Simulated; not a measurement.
# YPb3, a composed functional: a self-consistent calculation at fixed positions

Program: an electronic-structure code (development build), plane waves with its own PAW datasets. The cell is strained, with displaced atoms. It was generated, and needn't be a real material.

## Input

Lengths are in Å, energies in eV and positions fractional. Keys for the starting density, mixing and convergence are left out.

```yaml
crystal:
  lattice:
    - [4.886311, 0.04104, 0.106407]
    - [0.04104, 4.81058, -0.04593]
    - [0.106407, -0.04593, 4.926935]
  atoms:
    - { symbol: "Y", position: [0.991725, 0.011083, 0.994739] }
    - { symbol: Pb, position: [0.992415, 0.467728, 0.501568] }
    - { symbol: Pb, position: [0.504397, 0.987209, 0.545746] }
    - { symbol: Pb, position: [0.509582, 0.540756, 0.989859] }
kpoints:
  mp_grid: { grid: [4, 4, 4], shift: [0.5, 0.0, 0.5] }
magnetization:
  spin_polarized: false
scf:
  occupations: { method: fermi_dirac, width: 0.0352 }
  lower_state_search: "off"
hamiltonian:
  pseudopotentials: { kind: paw }
  xc: { exchange: { slater: 0.88, pbe: 0.12 }, correlation: vwn5 }
basis:
  ecutwfc: 420
```

## Result

- Free energy: -38718.9295 eV per cell, -9679.7324 eV per atom (its zero depends on the PAW datasets)
- Energy extrapolated to zero smearing: -38718.9231 eV per cell
- Valence electrons: 53
- k-points at the start of the run: 32
- Spin: not polarised

Electrons near each atom are the smooth valence density's integral over a sphere (radii in Å: Y 1.40, Pb 1.40). The spheres may overlap, only waves up to 11 Å⁻¹ are summed, and the values aren't ionic charges.

| Atom | Electrons |
|---|---|
| Y 1 | 8.81 |
| Pb 2 | 12.07 |
| Pb 3 | 12.09 |
| Pb 4 | 12.09 |

Long-wave Fourier components of the smooth valence density, as its integral over the cell times exp(-iG·r), in electrons:

| h k l | d, Å | Re | Im |
|---|---|---|---|
| 0 0 1 | 4.923 | -2.48 | 4.12 |
| 1 0 0 | 4.882 | -2.89 | 1.87 |
| 0 1 0 | 4.809 | -2.38 | 0.86 |
| 1 0 1 | 3.545 | -3.03 | -2.51 |
| 0 1 -1 | 3.474 | -1.81 | 0.77 |
| 1 1 0 | 3.457 | -2.73 | -5.32 |
| 0 1 1 | 3.407 | -2.41 | 4.78 |
| 1 -1 0 | 3.397 | -2.62 | 4.57 |
| 1 0 -1 | 3.393 | -2.78 | 2.81 |
| 1 -1 1 | 2.855 | 25.2 | -1.30 |
| 1 1 1 | 2.852 | 25.5 | -1.64 |
| 1 1 -1 | 2.807 | 24.5 | 1.27 |
| 1 -1 -1 | 2.740 | 24.6 | 1.53 |
| 0 0 2 | 2.461 | 20.7 | -2.27 |

This state isn't known to be the ground state.
